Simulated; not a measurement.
# Ba2Mo2O8, a composed functional: a self-consistent calculation at fixed positions

Program: an electronic-structure code (development build), plane waves with its own PAW datasets. The cell matches entry 2300459 of the Crystallography Open Database, at 0.997 times its volume per atom.

## Input

Lengths are in Å, energies in eV and positions fractional. Keys for the starting density, mixing and convergence are left out.

```yaml
crystal:
  lattice:
    - [-2.78994805, 2.78994805, 6.40895451]
    - [2.78994805, -2.78994805, 6.40895451]
    - [2.78994805, 2.78994805, -6.40895451]
  atoms:
    - { symbol: Ba, position: [0.875, 0.625, 0.25] }
    - { symbol: Ba, position: [0.125, 0.375, 0.75] }
    - { symbol: Mo, position: [0.375, 0.125, 0.25] }
    - { symbol: Mo, position: [0.625, 0.875, 0.75] }
    - { symbol: O, position: [0.18532, 0.27827, 0.36367] }
    - { symbol: O, position: [0.77827, 0.9146, 0.09295] }
    - { symbol: O, position: [0.4146, 0.82165, 0.13633] }
    - { symbol: O, position: [0.32165, 0.68532, 0.40705] }
    - { symbol: O, position: [0.81468, 0.72173, 0.63633] }
    - { symbol: O, position: [0.22173, 0.0854, 0.90705] }
    - { symbol: O, position: [0.5854, 0.17835, 0.86367] }
    - { symbol: O, position: [0.67835, 0.31468, 0.59295] }
kpoints:
  mp_grid: { grid: [4, 4, 5], shift: [0.0, 0.0, 0.5] }
magnetization:
  spin_polarized: false
scf:
  occupations: { method: fermi_dirac }
  lower_state_search: "off"
hamiltonian:
  pseudopotentials: { kind: paw }
  xc: { exchange: r2scan, correlation: pbesol }
basis:
  ecutwfc: 500
```

## Result

- Free energy: -26470.1768 eV per cell, -2205.8481 eV per atom (its zero depends on the PAW datasets)
- Energy extrapolated to zero smearing: -26470.1768 eV per cell
- Valence electrons: 96
- k-points at the start of the run: 42
- Spin: not polarised

Electrons near each atom are the smooth valence density's integral over a sphere (radii in Å: Ba 1.40, Mo 1.40, O 0.95). The spheres may overlap, only waves up to 11 Å⁻¹ are summed, and the values aren't ionic charges.

| Atom | Electrons |
|---|---|
| Ba 1 | 7.33 |
| Ba 2 | 7.33 |
| Mo 3 | 15.02 |
| Mo 4 | 15.02 |
| O 5 | 5.85 |
| O 6 | 5.85 |
| O 7 | 5.85 |
| O 8 | 5.85 |
| O 9 | 5.85 |
| O 10 | 5.85 |
| O 11 | 5.85 |
| O 12 | 5.85 |

Long-wave Fourier components of the smooth valence density, as its integral over the cell times exp(-iG·r), in electrons:

| h k l | d, Å | Re | Im |
|---|---|---|---|
| 0 1 0 | 5.116 | 14.1 | 0.00 |
| 0 1 -1 | 5.116 | 14.1 | 0.00 |
| 1 0 0 | 5.116 | -14.1 | 0.00 |
| 1 0 -1 | 5.116 | 14.1 | 0.00 |
| 1 2 -2 | 3.392 | 16.2 | 0.00 |
| 1 2 -1 | 3.392 | -16.2 | 0.00 |
| 2 1 -2 | 3.392 | -16.2 | 0.00 |
| 2 1 -1 | 3.392 | -16.2 | 0.00 |
| 0 2 -1 | 3.360 | 27.1 | 0.00 |
| 1 1 0 | 3.360 | -27.1 | 0.00 |
| 1 1 -2 | 3.360 | 27.1 | 0.00 |
| 2 0 -1 | 3.360 | -27.1 | 0.00 |
| 2 2 -2 | 3.204 | -11.9 | 0.00 |
| 1 -1 1 | 2.790 | -5.50 | 0.00 |

This state isn't known to be the ground state.
